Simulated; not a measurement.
# Pt2Sb4, PBE: a self-consistent calculation at fixed positions

Program: an electronic-structure code (development build), plane waves with its own PAW datasets. The cell is a known structure type with other elements put in, then strained and with its atoms displaced. It was generated, and needn't be a real material.

## Input

Lengths are in Å, energies in eV and positions fractional. Keys for the starting density, mixing and convergence are left out.

```yaml
crystal:
  lattice:
    - [5.310596, 0.002402, 0.014889]
    - [0.002928, 6.382589, 0.002695]
    - [0.011033, 0.001639, 3.898162]
  atoms:
    - { symbol: Pt, position: [0.992212, 0.993912, 0.01563] }
    - { symbol: Pt, position: [0.524103, 0.491128, 0.501512] }
    - { symbol: Sb, position: [0.229109, 0.360267, 0.017074] }
    - { symbol: Sb, position: [0.784032, 0.649137, 0.96848] }
    - { symbol: Sb, position: [0.717289, 0.158793, 0.48542] }
    - { symbol: Sb, position: [0.287826, 0.871352, 0.51418] }
kpoints:
  mp_grid: { grid: [4, 3, 5], shift: [0.5, 0.5, 0.5] }
magnetization:
  spin_polarized: false
scf:
  occupations: { method: fermi_dirac }
  lower_state_search: "off"
hamiltonian:
  pseudopotentials: { kind: paw }
  xc: pbe
basis:
  ecutwfc: 420
```

## Result

- Free energy: -50985.2905 eV per cell, -8497.5484 eV per atom (its zero depends on the PAW datasets)
- Energy extrapolated to zero smearing: -50985.2529 eV per cell
- Valence electrons: 96
- k-points at the start of the run: 30
- Spin: not polarised

Electrons near each atom are the smooth valence density's integral over a sphere (radii in Å: Pt 1.40, Sb 1.40). The spheres may overlap, only waves up to 11 Å⁻¹ are summed, and the values aren't ionic charges.

| Atom | Electrons |
|---|---|
| Pt 1 | 17.36 |
| Pt 2 | 17.46 |
| Sb 3 | 13.22 |
| Sb 4 | 13.34 |
| Sb 5 | 13.40 |
| Sb 6 | 13.22 |

Long-wave Fourier components of the smooth valence density, as its integral over the cell times exp(-iG·r), in electrons:

| h k l | d, Å | Re | Im |
|---|---|---|---|
| 0 1 0 | 6.383 | 0.04 | -1.33 |
| 1 0 0 | 5.311 | -1.02 | 2.95 |
| 1 1 0 | 4.084 | 21.4 | -0.25 |
| 1 -1 0 | 4.080 | 21.8 | -4.38 |
| 0 0 1 | 3.898 | -0.24 | -0.25 |
| 0 1 1 | 3.328 | -3.41 | 0.85 |
| 0 1 -1 | 3.325 | 3.74 | 4.10 |
| 0 2 0 | 3.191 | 14.2 | 3.28 |
| 1 0 1 | 3.151 | 28.6 | -2.49 |
| 1 0 -1 | 3.134 | 30.7 | -0.49 |
| 1 1 1 | 2.827 | -22.7 | 2.33 |
| 1 -1 1 | 2.824 | 28.9 | 3.01 |
| 1 -1 -1 | 2.813 | 23.7 | 3.72 |
| 1 1 -1 | 2.813 | -27.4 | 5.88 |

This state isn't known to be the ground state.
